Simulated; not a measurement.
# H2Fe2O4, r2SCAN: a self-consistent calculation at fixed positions

Program: an electronic-structure code (development build), plane waves with its own PAW datasets. The cell is a slab in vacuum. It was generated, and needn't be a real material.

## Input

Lengths are in Å, energies in eV and positions fractional. Keys for the starting density, mixing and convergence are left out.

```yaml
crystal:
  lattice:
    - [6.565057, 0.0, 0.0]
    - [0.757266, -4.925805, 0.0]
    - [0.0, 0.0, 14.026433]
  atoms:
    - { symbol: H, position: [0.042779, 0.324051, 0.15417] }
    - { symbol: H, position: [0.025179, 0.687525, 0.07772] }
    - { symbol: Fe, position: [0.391169, 0.2313, 0.010014], spin: 4.0 }
    - { symbol: Fe, position: [0.696187, 0.042822, 0.14797], spin: 4.0 }
    - { symbol: O, position: [0.629199, 0.398217, 0.079679] }
    - { symbol: O, position: [0.44719, 0.940203, 0.079902] }
    - { symbol: O, position: [0.184093, 0.485614, 0.101421] }
    - { symbol: O, position: [0.867638, 0.828318, 0.044669] }
kpoints:
  mp_grid: { grid: [3, 4, 1], shift: [0.5, 0.0, 0.0] }
magnetization:
  spin_polarized: true
scf:
  occupations: { method: fermi_dirac }
hamiltonian:
  pseudopotentials: { kind: paw }
  xc: r2scan
basis:
  ecutwfc: 500
```

## Result

- Free energy: -11266.5845 eV per cell, -1408.3231 eV per atom (its zero depends on the PAW datasets)
- Energy extrapolated to zero smearing: -11266.5790 eV per cell
- Valence electrons: 58
- k-points at the start of the run: 7
- Spin: collinear
- Total spin moment of the cell: about 10.0 μB

Electrons near each atom are the smooth valence density's integral over a sphere (radii in Å: H 0.66, Fe 1.40, O 0.95). The spheres may overlap, only waves up to 11 Å⁻¹ are summed, and the values aren't ionic charges. The spin moments are the program's own, from other spheres that don't overlap.

| Atom | Electrons | Spin moment, μB |
|---|---|---|
| H 1 | 0.44 | -0.02 |
| H 2 | 0.66 | 0.00 |
| Fe 3 | 15.49 | 3.26 |
| Fe 4 | 15.14 | 3.50 |
| O 5 | 5.45 | 0.66 |
| O 6 | 5.61 | 0.56 |
| O 7 | 5.47 | 0.12 |
| O 8 | 5.52 | 0.29 |

Long-wave Fourier components of the smooth valence density, as its integral over the cell times exp(-iG·r), in electrons:

| h k l | d, Å | Re | Im |
|---|---|---|---|
| 0 0 1 | 14.026 | 47.5 | -25.7 |
| 0 0 2 | 7.013 | 23.6 | -36.1 |
| 1 0 0 | 6.489 | -17.5 | 5.49 |
| 1 0 1 | 5.889 | -6.39 | 6.54 |
| 1 0 -1 | 5.889 | -23.9 | -4.71 |
| 0 1 0 | 4.926 | 11.8 | -13.8 |
| 1 0 2 | 4.763 | 0.00 | -0.53 |
| 1 0 -2 | 4.763 | -19.8 | -16.5 |
| 0 0 3 | 4.676 | 2.52 | -28.4 |
| 0 1 1 | 4.647 | 4.14 | -19.6 |
| 0 1 -1 | 4.647 | 11.1 | -4.20 |
| 1 1 0 | 4.246 | -13.8 | 27.2 |
| 1 1 1 | 4.064 | 0.01 | 24.5 |
| 1 1 -1 | 4.064 | -25.4 | 18.2 |

This state isn't known to be the ground state.
